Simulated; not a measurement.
# BaB2O5Ag, a composed functional: a self-consistent calculation at fixed positions

Program: an electronic-structure code (development build), plane waves with its own PAW datasets. The cell is a known structure type with other elements put in, then strained and with its atoms displaced. It was generated, and needn't be a real material.

## Input

Lengths are in Å, energies in eV and positions fractional. Keys for the starting density, mixing and convergence are left out.

```yaml
crystal:
  lattice:
    - [3.401643, 4.810082, -0.098623]
    - [3.421472, -4.824113, -0.107722]
    - [0.572502, -0.004838, -4.208265]
  atoms:
    - { symbol: Ba, position: [0.987729, 0.010984, 0.008949] }
    - { symbol: B, position: [0.465718, 0.853124, 0.601832] }
    - { symbol: B, position: [0.125888, 0.530377, 0.380284] }
    - { symbol: O, position: [0.248571, 0.758744, 0.489652] }
    - { symbol: O, position: [0.535611, 0.074201, 0.801381] }
    - { symbol: O, position: [0.91395, 0.470065, 0.244016] }
    - { symbol: O, position: [0.666677, 0.725666, 0.535533] }
    - { symbol: O, position: [0.23404, 0.3357, 0.481386] }
    - { symbol: Ag, position: [0.582342, 0.40329, 0.505048] }
kpoints:
  mp_grid: { grid: [2, 2, 3], shift: [0, 0, 0] }
magnetization:
  spin_polarized: false
scf:
  occupations: { method: cold, width: 0.1666 }
hamiltonian:
  pseudopotentials: { kind: paw }
  xc: { exchange: pbe, correlation: pbe, exx: { coeff: 0.312 } }
basis:
  ecutwfc: 420
```

## Result

The hybrid ran on the mesh above. Its free energy and density were then corrected to a 3×3×4 mesh, by adding the change that a PBE run showed between the two meshes.

- Free energy: -16698.8463 eV per cell, -1855.4274 eV per atom (its zero depends on the PAW datasets)
- Valence electrons: 65
- k-points at the start of the run: 8
- Spin: not polarised

Electrons near each atom are the smooth valence density's integral over a sphere (radii in Å: Ba 1.40, B 1.15, O 0.95, Ag 1.40). The spheres may overlap, only waves up to 11 Å⁻¹ are summed, and the values aren't ionic charges.

| Atom | Electrons |
|---|---|
| Ba 1 | 7.27 |
| B 2 | 3.92 |
| B 3 | 4.45 |
| O 4 | 6.01 |
| O 5 | 5.67 |
| O 6 | 5.85 |
| O 7 | 5.79 |
| O 8 | 5.78 |
| Ag 9 | 18.72 |

Long-wave Fourier components of the smooth valence density, as its integral over the cell times exp(-iG·r), in electrons:

| h k l | d, Å | Re | Im |
|---|---|---|---|
| 0 1 0 | 5.529 | -11.5 | -5.17 |
| 1 0 0 | 5.509 | -11.0 | 4.62 |
| 1 -1 0 | 4.817 | 3.54 | -9.41 |
| 0 0 1 | 4.189 | -26.0 | -0.03 |
| 0 1 1 | 3.582 | 20.2 | 10.5 |
| 1 0 1 | 3.573 | 16.4 | -11.1 |
| 1 1 0 | 3.366 | 5.50 | -0.20 |
| 1 -1 -1 | 3.164 | -5.24 | 5.54 |
| 1 -1 1 | 3.158 | -5.71 | 7.55 |
| 0 1 -1 | 3.139 | 18.8 | -9.01 |
| 1 0 -1 | 3.138 | 16.6 | 11.3 |
| 1 -2 0 | 2.903 | 3.44 | 13.0 |
| 2 -1 0 | 2.894 | 5.50 | 14.0 |
| 1 1 1 | 2.865 | -10.3 | 0.68 |

This state isn't known to be the ground state.
